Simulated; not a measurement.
# RbCu, a composed functional: a self-consistent calculation at fixed positions

Program: an electronic-structure code (development build), plane waves with its own PAW datasets. The cell is a known structure type with other elements put in, then strained and with its atoms displaced. It was generated, and needn't be a real material.

## Input

Lengths are in Å, energies in eV and positions fractional. Keys for the starting density, mixing and convergence are left out.

```yaml
crystal:
  lattice:
    - [3.744749, -0.000673, 0.000844]
    - [-0.000673, 3.744286, 0.000766]
    - [0.000844, 0.000766, 3.743419]
  atoms:
    - { symbol: Rb, position: [0.967735, 0.943863, 0.092092] }
    - { symbol: Cu, position: [0.536923, 0.518574, 0.480637] }
kpoints:
  mp_grid: { grid: [5, 5, 5], shift: [0.0, 0.0, 0.0] }
magnetization:
  spin_polarized: false
scf:
  occupations: { method: fermi_dirac }
  lower_state_search: "off"
hamiltonian:
  pseudopotentials: { kind: paw }
  xc: { exchange: r2scan, correlation: pbe }
basis:
  ecutwfc: 500
```

## Result

- Free energy: -9906.2338 eV per cell, -4953.1169 eV per atom (its zero depends on the PAW datasets)
- Energy extrapolated to zero smearing: -9906.2336 eV per cell
- Valence electrons: 28
- k-points at the start of the run: 63
- Spin: not polarised

Electrons near each atom are the smooth valence density's integral over a sphere (radii in Å: Rb 1.40, Cu 1.40). The spheres may overlap, only waves up to 11 Å⁻¹ are summed, and the values aren't ionic charges.

| Atom | Electrons |
|---|---|
| Rb 1 | 7.58 |
| Cu 2 | 18.32 |

Long-wave Fourier components of the smooth valence density, as its integral over the cell times exp(-iG·r), in electrons:

| h k l | d, Å | Re | Im |
|---|---|---|---|
| 1 0 0 | 3.745 | -10.4 | 4.71 |
| 0 1 0 | 3.744 | -10.9 | 3.65 |
| 0 0 1 | 3.743 | -11.4 | -4.78 |
| 1 -1 0 | 2.648 | 17.1 | -2.10 |
| 1 0 1 | 2.648 | 16.9 | -2.79 |
| 0 1 1 | 2.648 | 17.1 | -0.71 |
| 1 1 0 | 2.647 | 15.9 | -2.87 |
| 1 0 -1 | 2.647 | 15.4 | -2.32 |
| 0 1 -1 | 2.647 | 15.4 | -0.46 |
| 1 1 1 | 2.162 | -9.49 | 2.68 |
| 1 -1 1 | 2.162 | -10.4 | -1.63 |
| 1 -1 -1 | 2.162 | -9.66 | 3.81 |
| 1 1 -1 | 2.161 | -9.78 | 7.61 |
| 2 0 0 | 1.872 | 11.0 | -4.30 |

This state isn't known to be the ground state.
